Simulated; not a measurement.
# Sn2Cd2Br2S4, PBE: a self-consistent calculation at fixed positions

Program: an electronic-structure code (development build), plane waves with its own PAW datasets. The cell is a known structure type with other elements put in, then strained and with its atoms displaced. It was generated, and needn't be a real material.

## Input

Lengths are in Å, energies in eV and positions fractional. Keys for the starting density, mixing and convergence are left out.

```yaml
crystal:
  lattice:
    - [-0.003943, 3.966633, 0.005881]
    - [6.398366, -1.989694, 0.004082]
    - [0.166058, -0.014223, -9.466924]
  atoms:
    - { symbol: Sn, position: [0.312039, 0.584226, 0.307357] }
    - { symbol: Sn, position: [0.696232, 0.401275, 0.689624] }
    - { symbol: Cd, position: [0.041033, 0.006556, 0.483098] }
    - { symbol: Cd, position: [0.993488, 0.030173, 0.998743] }
    - { symbol: Br, position: [0.655624, 0.255956, 0.067998] }
    - { symbol: Br, position: [0.372464, 0.722853, 0.915037] }
    - { symbol: S, position: [0.899358, 0.829375, 0.267588] }
    - { symbol: S, position: [0.134303, 0.138762, 0.749228] }
    - { symbol: S, position: [0.37583, 0.735739, 0.539227] }
    - { symbol: S, position: [0.657158, 0.286905, 0.445789] }
kpoints:
  mp_grid: { grid: [5, 3, 2], shift: [0.5, 0.5, 0.5] }
magnetization:
  spin_polarized: false
scf:
  occupations: { method: fermi_dirac }
  lower_state_search: "off"
hamiltonian:
  pseudopotentials: { kind: paw }
  xc: pbe
basis:
  ecutwfc: 420
```

## Result

- Free energy: -37735.2290 eV per cell, -3773.5229 eV per atom (its zero depends on the PAW datasets)
- Energy extrapolated to zero smearing: -37735.1502 eV per cell
- Valence electrons: 106
- k-points at the start of the run: 15
- Spin: not polarised

Electrons near each atom are the smooth valence density's integral over a sphere (radii in Å: Sn 1.40, Cd 1.40, Br 1.40, S 1.32). The spheres may overlap, only waves up to 11 Å⁻¹ are summed, and the values aren't ionic charges.

| Atom | Electrons |
|---|---|
| Sn 1 | 12.20 |
| Sn 2 | 12.12 |
| Cd 3 | 18.82 |
| Cd 4 | 18.79 |
| Br 5 | 6.18 |
| Br 6 | 6.03 |
| S 7 | 5.42 |
| S 8 | 5.33 |
| S 9 | 5.32 |
| S 10 | 5.32 |

Long-wave Fourier components of the smooth valence density, as its integral over the cell times exp(-iG·r), in electrons:

| h k l | d, Å | Re | Im |
|---|---|---|---|
| 0 0 1 | 9.467 | -9.14 | -1.79 |
| 0 1 0 | 6.396 | 18.3 | -4.35 |
| 0 1 1 | 5.340 | 18.3 | -3.54 |
| 0 1 -1 | 5.260 | -4.60 | -2.63 |
| 0 0 2 | 4.734 | 21.4 | 5.70 |
| 0 1 2 | 3.835 | 26.3 | -0.85 |
| 1 -1 0 | 3.791 | 22.2 | 0.13 |
| 1 0 0 | 3.787 | 18.9 | -2.75 |
| 0 1 -2 | 3.775 | 46.5 | -6.50 |
| 1 -1 -1 | 3.529 | -10.3 | 9.04 |
| 1 0 1 | 3.518 | -5.26 | 2.25 |
| 1 0 -1 | 3.513 | 10.2 | 5.92 |
| 1 -1 1 | 3.510 | 11.6 | 5.24 |
| 0 2 0 | 3.198 | 20.0 | -6.22 |

This state isn't known to be the ground state.
